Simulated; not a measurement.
# Ho2Ni4, PBE: a self-consistent calculation at fixed positions

Program: an electronic-structure code (development build), plane waves with its own PAW datasets. The cell matches entry 1522472 of the Crystallography Open Database, at 0.970 times its volume per atom.

## Input

Lengths are in Å, energies in eV and positions fractional. Keys for the starting density, mixing and convergence are left out.

```yaml
crystal:
  lattice:
    - [0.0, 3.537914, 3.537914]
    - [3.537914, 0.0, 3.537914]
    - [3.537914, 3.537914, 0.0]
  atoms:
    - { symbol: Ho, position: [0.0, 0.0, 0.0] }
    - { symbol: Ho, position: [0.25, 0.25, 0.25] }
    - { symbol: Ni, position: [0.625, 0.625, 0.625] }
    - { symbol: Ni, position: [0.125, 0.625, 0.625] }
    - { symbol: Ni, position: [0.625, 0.625, 0.125] }
    - { symbol: Ni, position: [0.625, 0.125, 0.625] }
kpoints:
  mp_grid: { grid: [5, 5, 5], shift: [0.0, 0.0, 0.0] }
magnetization:
  spin_polarized: false
scf:
  occupations: { method: fermi_dirac }
  lower_state_search: "off"
hamiltonian:
  pseudopotentials: { kind: paw }
  xc: pbe
basis:
  ecutwfc: 420
```

## Result

- Free energy: -45995.1961 eV per cell, -7665.8660 eV per atom (its zero depends on the PAW datasets)
- Energy extrapolated to zero smearing: -45994.4723 eV per cell
- Valence electrons: 114
- k-points at the start of the run: 10
- Spin: not polarised

Electrons near each atom are the smooth valence density's integral over a sphere (radii in Å: Ho 1.40, Ni 1.38). The spheres may overlap, only waves up to 11 Å⁻¹ are summed, and the values aren't ionic charges.

| Atom | Electrons |
|---|---|
| Ho 1 | 19.06 |
| Ho 2 | 19.06 |
| Ni 3 | 17.81 |
| Ni 4 | 17.81 |
| Ni 5 | 17.81 |
| Ni 6 | 17.81 |

Long-wave Fourier components of the smooth valence density, as its integral over the cell times exp(-iG·r), in electrons:

| h k l | d, Å | Re | Im |
|---|---|---|---|
| 0 0 1 | 4.085 | -5.55 | 5.55 |
| 0 1 0 | 4.085 | -5.55 | 5.55 |
| 1 0 0 | 4.085 | -5.55 | 5.55 |
| 1 1 1 | 4.085 | -5.55 | -5.55 |
| 0 1 -1 | 2.502 | 23.5 | 0.00 |
| 1 0 -1 | 2.502 | 23.5 | 0.00 |
| 1 1 2 | 2.502 | 23.5 | 0.00 |
| 1 2 1 | 2.502 | 23.5 | 0.00 |
| 1 -1 0 | 2.502 | 23.5 | 0.00 |
| 2 1 1 | 2.502 | 23.5 | 0.00 |
| 0 1 2 | 2.133 | 25.7 | 25.7 |
| 0 2 1 | 2.133 | 25.7 | 25.7 |
| 1 0 2 | 2.133 | 25.7 | 25.7 |
| 1 1 -1 | 2.133 | 25.7 | -25.7 |

This state isn't known to be the ground state.
